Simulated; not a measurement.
# Ru4Sb4, PBE0: a self-consistent calculation at fixed positions

Program: an electronic-structure code (development build), plane waves with its own PAW datasets. The cell matches entry 9009912 of the Crystallography Open Database, at 1.023 times its volume per atom.

## Input

Lengths are in Å, energies in eV and positions fractional. Keys for the starting density, mixing and convergence are left out.

```yaml
crystal:
  lattice:
    - [6.005362, 0.0, 0.0]
    - [0.0, 3.729978, 0.0]
    - [0.0, 0.0, 6.628889]
  atoms:
    - { symbol: Ru, position: [0.0053, 0.25, 0.2037] }
    - { symbol: Ru, position: [0.4947, 0.75, 0.7037] }
    - { symbol: Ru, position: [0.5053, 0.25, 0.2963] }
    - { symbol: Ru, position: [0.9947, 0.75, 0.7963] }
    - { symbol: Sb, position: [0.1992, 0.25, 0.5808] }
    - { symbol: Sb, position: [0.3008, 0.75, 0.0808] }
    - { symbol: Sb, position: [0.6992, 0.25, 0.9192] }
    - { symbol: Sb, position: [0.8008, 0.75, 0.4192] }
kpoints:
  mp_grid: { grid: [2, 3, 2], shift: [0, 0, 0] }
magnetization:
  spin_polarized: false
scf:
  occupations: { method: fermi_dirac, width: 0.0162 }
hamiltonian:
  pseudopotentials: { kind: paw }
  xc: pbe0
basis:
  ecutwfc: 420
```

## Result

The hybrid ran on the mesh above. Its free energy and density were then corrected to a 3×5×3 mesh, by adding the change that a PBE run showed between the two meshes.

- Free energy: -49473.2593 eV per cell, -6184.1574 eV per atom (its zero depends on the PAW datasets)
- Valence electrons: 124
- k-points at the start of the run: 8
- Spin: not polarised

Electrons near each atom are the smooth valence density's integral over a sphere (radii in Å: Ru 1.40, Sb 1.40). The spheres may overlap, only waves up to 11 Å⁻¹ are summed, and the values aren't ionic charges.

| Atom | Electrons |
|---|---|
| Ru 1 | 15.30 |
| Ru 2 | 15.30 |
| Ru 3 | 15.30 |
| Ru 4 | 15.30 |
| Sb 5 | 13.30 |
| Sb 6 | 13.30 |
| Sb 7 | 13.30 |
| Sb 8 | 13.30 |

Long-wave Fourier components of the smooth valence density, as its integral over the cell times exp(-iG·r), in electrons:

| h k l | d, Å | Re | Im |
|---|---|---|---|
| 1 0 1 | 4.451 | 1.92 | 0.00 |
| 1 0 -1 | 4.451 | 1.92 | 0.00 |
| 0 0 2 | 3.314 | -15.2 | 0.00 |
| 0 1 1 | 3.251 | -21.5 | 0.00 |
| 0 1 -1 | 3.251 | 21.5 | 0.00 |
| 2 0 0 | 3.003 | 10.4 | 0.00 |
| 1 0 2 | 2.902 | -28.3 | 0.00 |
| 1 0 -2 | 2.902 | 28.3 | 0.00 |
| 1 1 1 | 2.859 | 27.8 | 0.00 |
| 1 1 -1 | 2.859 | 27.8 | 0.00 |
| 1 -1 1 | 2.859 | -27.8 | 0.00 |
| 1 -1 -1 | 2.859 | -27.8 | 0.00 |
| 2 0 1 | 2.735 | 7.27 | 0.00 |
| 2 0 -1 | 2.735 | -7.27 | 0.00 |

This state isn't known to be the ground state.
